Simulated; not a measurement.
# Te2SbCd, r2SCAN: a self-consistent calculation at fixed positions

Program: an electronic-structure code (development build), plane waves with its own PAW datasets. The cell is disordered. It was generated, and needn't be a real material.

## Input

Lengths are in Å, energies in eV and positions fractional. Keys for the starting density, mixing and convergence are left out.

```yaml
crystal:
  lattice:
    - [4.492127, -0.786386, 0.80188]
    - [0.306239, 4.511578, -0.736231]
    - [-0.595431, 0.437694, 5.534882]
  atoms:
    - { symbol: Te, position: [0.489797, 0.711346, 0.494992] }
    - { symbol: Te, position: [0.99445, 0.573092, 0.134084] }
    - { symbol: Sb, position: [0.414798, 0.11028, 0.97031] }
    - { symbol: Cd, position: [0.953105, 0.255088, 0.61346] }
kpoints:
  mp_grid: { grid: [4, 4, 3], shift: [0.0, 0.0, 0.5] }
magnetization:
  spin_polarized: false
scf:
  occupations: { method: fermi_dirac, width: 0.0356 }
  lower_state_search: "off"
hamiltonian:
  pseudopotentials: { kind: paw }
  xc: r2scan
basis:
  ecutwfc: 500
```

## Result

- Free energy: -28755.9092 eV per cell, -7188.9773 eV per atom (its zero depends on the PAW datasets)
- Energy extrapolated to zero smearing: -28755.9007 eV per cell
- Valence electrons: 67
- k-points at the start of the run: 26
- Spin: not polarised

Electrons near each atom are the smooth valence density's integral over a sphere (radii in Å: Te 1.40, Sb 1.40, Cd 1.40). The spheres may overlap, only waves up to 11 Å⁻¹ are summed, and the values aren't ionic charges.

| Atom | Electrons |
|---|---|
| Te 1 | 14.04 |
| Te 2 | 14.04 |
| Sb 3 | 12.92 |
| Cd 4 | 18.61 |

Long-wave Fourier components of the smooth valence density, as its integral over the cell times exp(-iG·r), in electrons:

| h k l | d, Å | Re | Im |
|---|---|---|---|
| 0 0 1 | 5.556 | -5.46 | 3.39 |
| 1 0 0 | 4.587 | 5.86 | -1.44 |
| 0 1 0 | 4.527 | -5.65 | -6.41 |
| 0 1 -1 | 3.661 | -10.8 | -10.9 |
| 1 0 1 | 3.616 | -2.96 | -7.37 |
| 1 0 -1 | 3.463 | 0.17 | -7.34 |
| 1 -1 0 | 3.446 | -15.3 | 9.95 |
| 0 1 1 | 3.375 | 18.3 | 5.89 |
| 1 -1 1 | 3.063 | -16.9 | -27.6 |
| 1 1 0 | 3.036 | -11.1 | -16.8 |
| 1 -1 -1 | 2.810 | 2.95 | -31.0 |
| 0 0 2 | 2.778 | 17.2 | -17.7 |
| 1 1 -1 | 2.695 | -27.9 | 14.3 |
| 1 1 1 | 2.635 | -7.75 | 26.5 |

This state isn't known to be the ground state.
